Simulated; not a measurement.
# Sn2Sc2Ag2, PBE: a self-consistent calculation at fixed positions

Program: an electronic-structure code (development build), plane waves with its own PAW datasets. The cell is a known structure type with other elements put in, at an estimated volume. It was generated, and needn't be a real material.

## Input

Lengths are in Å, energies in eV and positions fractional. Keys for the starting density, mixing and convergence are left out.

```yaml
crystal:
  lattice:
    - [4.596438, 0.0, 0.0]
    - [-2.298219, 3.980634, 0.0]
    - [0.0, 0.0, 7.171832]
  atoms:
    - { symbol: Sn, position: [0.3333, 0.6667, 0.279] }
    - { symbol: Sn, position: [0.6666, 0.3333, 0.779] }
    - { symbol: Sc, position: [0.0, 0.0, 0.0] }
    - { symbol: Sc, position: [0.0, 0.0, 0.5] }
    - { symbol: Ag, position: [0.3333, 0.6667, 0.685] }
    - { symbol: Ag, position: [0.6666, 0.3333, 0.185] }
kpoints:
  mp_grid: { grid: [5, 5, 3], shift: [0.0, 0.0, 0.0] }
magnetization:
  spin_polarized: false
scf:
  occupations: { method: gaussian, width: 0.0144 }
  lower_state_search: "off"
hamiltonian:
  pseudopotentials: { kind: paw }
  xc: pbe
basis:
  ecutwfc: 420
```

## Result

- Free energy: -31503.9606 eV per cell, -5250.6601 eV per atom (its zero depends on the PAW datasets)
- Energy extrapolated to zero smearing: -31503.9606 eV per cell
- Valence electrons: 88
- k-points at the start of the run: 24
- Spin: not polarised

Electrons near each atom are the smooth valence density's integral over a sphere (radii in Å: Sn 1.40, Sc 1.40, Ag 1.40). The spheres may overlap, only waves up to 11 Å⁻¹ are summed, and the values aren't ionic charges.

| Atom | Electrons |
|---|---|
| Sn 1 | 12.39 |
| Sn 2 | 12.39 |
| Sc 3 | 9.40 |
| Sc 4 | 9.40 |
| Ag 5 | 18.23 |
| Ag 6 | 18.23 |

Long-wave Fourier components of the smooth valence density, as the integral over the cell of the density times exp(-iG·r), in electrons:

| h k l | d, Å | Re | Im |
|---|---|---|---|
| 0 1 0 | 3.981 | -9.53 | 0.00 |
| 1 0 0 | 3.981 | -9.54 | -0.01 |
| 1 -1 0 | 3.981 | -9.54 | -0.01 |
| 0 0 2 | 3.586 | -22.5 | -13.9 |
| 0 1 1 | 3.481 | -6.43 | -12.5 |
| 0 1 -1 | 3.481 | 6.43 | -12.5 |
| 1 0 1 | 3.481 | 6.43 | 12.5 |
| 1 0 -1 | 3.481 | -6.44 | 12.5 |
| 1 -1 1 | 3.481 | -6.43 | -12.5 |
| 1 -1 -1 | 3.481 | 6.44 | -12.5 |
| 0 1 2 | 2.664 | 25.8 | 5.72 |
| 0 1 -2 | 2.664 | 25.8 | -5.72 |
| 1 0 2 | 2.664 | 25.8 | 5.72 |
| 1 0 -2 | 2.664 | 25.9 | -5.72 |

This state isn't known to be the ground state.
